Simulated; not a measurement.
# NaCrSe2, RPBE: a self-consistent calculation at fixed positions

Program: an electronic-structure code (development build), plane waves with its own PAW datasets. The cell is strained, with displaced atoms. It was generated, and needn't be a real material.

## Input

Lengths are in Å, energies in eV and positions fractional. Keys for the starting density, mixing and convergence are left out.

```yaml
crystal:
  lattice:
    - [1.882357, 3.265078, 0.004795]
    - [-1.872613, 3.259452, 0.008224]
    - [-0.009493, -2.161152, 6.831836]
  atoms:
    - { symbol: Na, position: [0.468979, 0.540564, 0.514101] }
    - { symbol: Cr, position: [0.005395, 0.025852, 0.008978] }
    - { symbol: Se, position: [0.23939, 0.28419, 0.801214] }
    - { symbol: Se, position: [0.740248, 0.740957, 0.196135] }
kpoints:
  mp_grid: { grid: [6, 6, 3], shift: [0.0, 0.0, 0.5] }
magnetization:
  spin_polarized: false
scf:
  occupations: { method: gaussian, width: 0.0136 }
  lower_state_search: "off"
hamiltonian:
  pseudopotentials: { kind: paw }
  xc: rpbe
basis:
  ecutwfc: 420
```

## Result

- Free energy: -15823.2431 eV per cell, -3955.8108 eV per atom (its zero depends on the PAW datasets)
- Energy extrapolated to zero smearing: -15823.2427 eV per cell
- Valence electrons: 55
- k-points at the start of the run: 56
- Spin: not polarised

Electrons near each atom are the smooth valence density's integral over a sphere (radii in Å: Na 1.40, Cr 1.40, Se 1.40). The spheres may overlap, only waves up to 11 Å⁻¹ are summed, and the values aren't ionic charges.

| Atom | Electrons |
|---|---|
| Na 1 | 8.27 |
| Cr 2 | 13.27 |
| Se 3 | 15.10 |
| Se 4 | 15.14 |

Long-wave Fourier components of the smooth valence density, as the integral over the cell of the density times exp(-iG·r), in electrons:

| h k l | d, Å | Re | Im |
|---|---|---|---|
| 0 0 1 | 6.836 | 14.1 | 0.10 |
| 0 0 2 | 3.418 | -1.81 | -2.68 |
| 1 1 -1 | 3.220 | -1.59 | -1.47 |
| 1 0 0 | 3.219 | 3.17 | -1.66 |
| 0 1 0 | 3.212 | -0.01 | 0.38 |
| 1 1 0 | 3.112 | -6.03 | -1.97 |
| 1 0 -1 | 3.105 | -5.03 | 0.94 |
| 0 1 -1 | 3.095 | -5.64 | -0.22 |
| 1 0 1 | 2.751 | 34.5 | 1.28 |
| 0 1 1 | 2.750 | 32.9 | -5.36 |
| 1 1 -2 | 2.747 | 32.8 | -0.56 |
| 1 1 1 | 2.558 | -6.72 | -1.13 |
| 1 0 -2 | 2.551 | -9.37 | -2.17 |
| 0 1 -2 | 2.543 | -7.48 | 0.99 |

This state isn't known to be the ground state. Spin polarisation was switched off, and a magnetic state may lie much lower.
